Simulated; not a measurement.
# B2Ag, a composed functional: a self-consistent calculation at fixed positions

Program: an electronic-structure code (development build), plane waves with its own PAW datasets. The cell is strained, with displaced atoms. It was generated, and needn't be a real material.

## Input

Lengths are in Å, energies in eV and positions fractional. Keys for the starting density, mixing and convergence are left out.

```yaml
crystal:
  lattice:
    - [2.955234, -0.01963, -0.043397]
    - [-1.494617, 2.576574, 0.018226]
    - [-0.046869, -0.004331, 3.229296]
  atoms:
    - { symbol: B, position: [0.330902, 0.677478, 0.503853] }
    - { symbol: B, position: [0.672467, 0.326948, 0.504123] }
    - { symbol: Ag, position: [0.0061, 0.003431, 0.997073] }
kpoints:
  mp_grid: { grid: [4, 4, 3], shift: [0, 0, 0] }
magnetization:
  spin_polarized: false
scf:
  occupations: { method: fermi_dirac, width: 0.1229 }
hamiltonian:
  pseudopotentials: { kind: paw }
  xc: { exchange: pbesol, correlation: pbesol, exx: { coeff: 0.358 } }
basis:
  ecutwfc: 420
```

## Result

The hybrid ran on the mesh above. Its free energy and density were then corrected to a 7×7×6 mesh, by adding the change that a PBEsol run showed between the two meshes.

- Free energy: -7859.0187 eV per cell, -2619.6729 eV per atom (its zero depends on the PAW datasets)
- Valence electrons: 25
- k-points at the start of the run: 26
- Spin: not polarised

Electrons near each atom are the smooth valence density's integral over a sphere (radii in Å: B 1.15, Ag 1.40). The spheres may overlap, only waves up to 11 Å⁻¹ are summed, and the values aren't ionic charges.

| Atom | Electrons |
|---|---|
| B 1 | 3.57 |
| B 2 | 3.57 |
| Ag 3 | 18.76 |

Long-wave Fourier components of the smooth valence density, as its integral over the cell times exp(-iG·r), in electrons:

| h k l | d, Å | Re | Im |
|---|---|---|---|
| 0 0 1 | 3.228 | 9.99 | 0.33 |
| 1 -1 0 | 2.575 | 9.84 | -0.19 |
| 0 1 0 | 2.567 | 10.2 | -0.23 |
| 1 0 0 | 2.546 | 10.1 | -0.41 |
| 1 -1 -1 | 2.037 | 9.34 | -0.28 |
| 1 0 -1 | 2.025 | 9.05 | -0.48 |
| 0 1 -1 | 2.012 | 8.92 | -0.33 |
| 0 1 1 | 2.006 | 8.90 | -0.04 |
| 1 -1 1 | 1.990 | 9.02 | 0.00 |
| 1 0 1 | 1.974 | 8.70 | -0.18 |
| 0 0 2 | 1.614 | 6.45 | 0.19 |
| 1 -2 0 | 1.489 | 4.91 | 0.02 |
| 2 -1 0 | 1.477 | 4.85 | -0.27 |
| 1 1 0 | 1.472 | 4.65 | -0.28 |

This state isn't known to be the ground state.
